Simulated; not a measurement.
# La4Ni2O8, a composed functional +U: a self-consistent calculation at fixed positions

Program: an electronic-structure code (development build), plane waves with its own PAW datasets. The cell matches entry 1006045 of the Crystallography Open Database, at 1.037 times its volume per atom.

## Input

Lengths are in Å, energies in eV and positions fractional. Keys for the starting density, mixing and convergence are left out.

```yaml
crystal:
  lattice:
    - [-2.75796355, 0.0, 6.33169201]
    - [0.0, -5.59446724, 0.0]
    - [2.75796355, 0.0, 6.33169201]
  atoms:
    - { symbol: La, position: [0.3634, 0.0099, 0.3634] }
    - { symbol: La, position: [0.8634, 0.4901, 0.8634] }
    - { symbol: La, position: [0.6366, 0.9901, 0.6366] }
    - { symbol: La, position: [0.1366, 0.5099, 0.1366] }
    - { symbol: Ni, position: [0.0, 0.0, 0.0] }
    - { symbol: Ni, position: [0.5, 0.5, 0.5] }
    - { symbol: O, position: [0.7405, 0.75, 0.2405] }
    - { symbol: O, position: [0.7595, 0.25, 0.2595] }
    - { symbol: O, position: [0.2595, 0.25, 0.7595] }
    - { symbol: O, position: [0.2405, 0.75, 0.7405] }
    - { symbol: O, position: [0.1778, 0.9603, 0.1778] }
    - { symbol: O, position: [0.6778, 0.5397, 0.6778] }
    - { symbol: O, position: [0.8222, 0.0397, 0.8222] }
    - { symbol: O, position: [0.3222, 0.4603, 0.3222] }
kpoints:
  mp_grid: { grid: [4, 3, 4], shift: [0.5, 0.0, 0.5] }
magnetization:
  spin_polarized: false
scf:
  occupations: { method: methfessel_paxton, width: 0.0222 }
  lower_state_search: "off"
hamiltonian:
  pseudopotentials: { kind: paw }
  xc: { exchange: pbe, correlation: none }
  hubbard:
    projectors: all-electron-ortho-atomic
    sites: [{ species: Ni, l: d, u: 2.03, j: 0.49 }]
basis:
  ecutwfc: 420
```

## Result

- Free energy: -40759.4351 eV per cell, -2911.3882 eV per atom (its zero depends on the PAW datasets)
- Energy extrapolated to zero smearing: -40759.4350 eV per cell
- Valence electrons: 128
- k-points at the start of the run: 12
- Spin: not polarised

Electrons near each atom are the smooth valence density's integral over a sphere (radii in Å: La 1.40, Ni 1.38, O 0.95). The spheres may overlap, only waves up to 11 Å⁻¹ are summed, and the values aren't ionic charges.

| Atom | Electrons |
|---|---|
| La 1 | 8.19 |
| La 2 | 8.19 |
| La 3 | 8.19 |
| La 4 | 8.19 |
| Ni 5 | 18.08 |
| Ni 6 | 18.08 |
| O 7 | 5.72 |
| O 8 | 5.72 |
| O 9 | 5.72 |
| O 10 | 5.72 |
| O 11 | 5.62 |
| O 12 | 5.62 |
| O 13 | 5.62 |
| O 14 | 5.62 |

Eigenvalues of the Hubbard occupation matrices (for one spin):

- Ni 5 3d: 0.59 0.75 0.98 0.98 0.98
- Ni 6 3d: 0.59 0.75 0.98 0.98 0.98

Long-wave Fourier components of the smooth valence density, as its integral over the cell times exp(-iG·r), in electrons:

| h k l | d, Å | Re | Im |
|---|---|---|---|
| 1 0 1 | 6.332 | 37.1 | 0.00 |
| 1 1 1 | 4.192 | 3.18 | 0.00 |
| 1 -1 1 | 4.192 | -3.18 | 0.00 |
| 0 1 1 | 3.752 | 23.8 | 0.00 |
| 0 1 -1 | 3.752 | 23.8 | 0.00 |
| 1 1 0 | 3.752 | 23.8 | 0.00 |
| 1 -1 0 | 3.752 | 23.8 | 0.00 |
| 2 0 2 | 3.166 | 24.6 | 0.00 |
| 1 1 2 | 2.876 | 22.4 | 0.00 |
| 1 -1 2 | 2.876 | 22.4 | 0.00 |
| 2 1 1 | 2.876 | 22.4 | 0.00 |
| 2 -1 1 | 2.876 | 22.4 | 0.00 |
| 0 2 0 | 2.797 | 38.4 | 0.00 |
| 1 0 -1 | 2.758 | 40.1 | 0.00 |

This state isn't known to be the ground state.
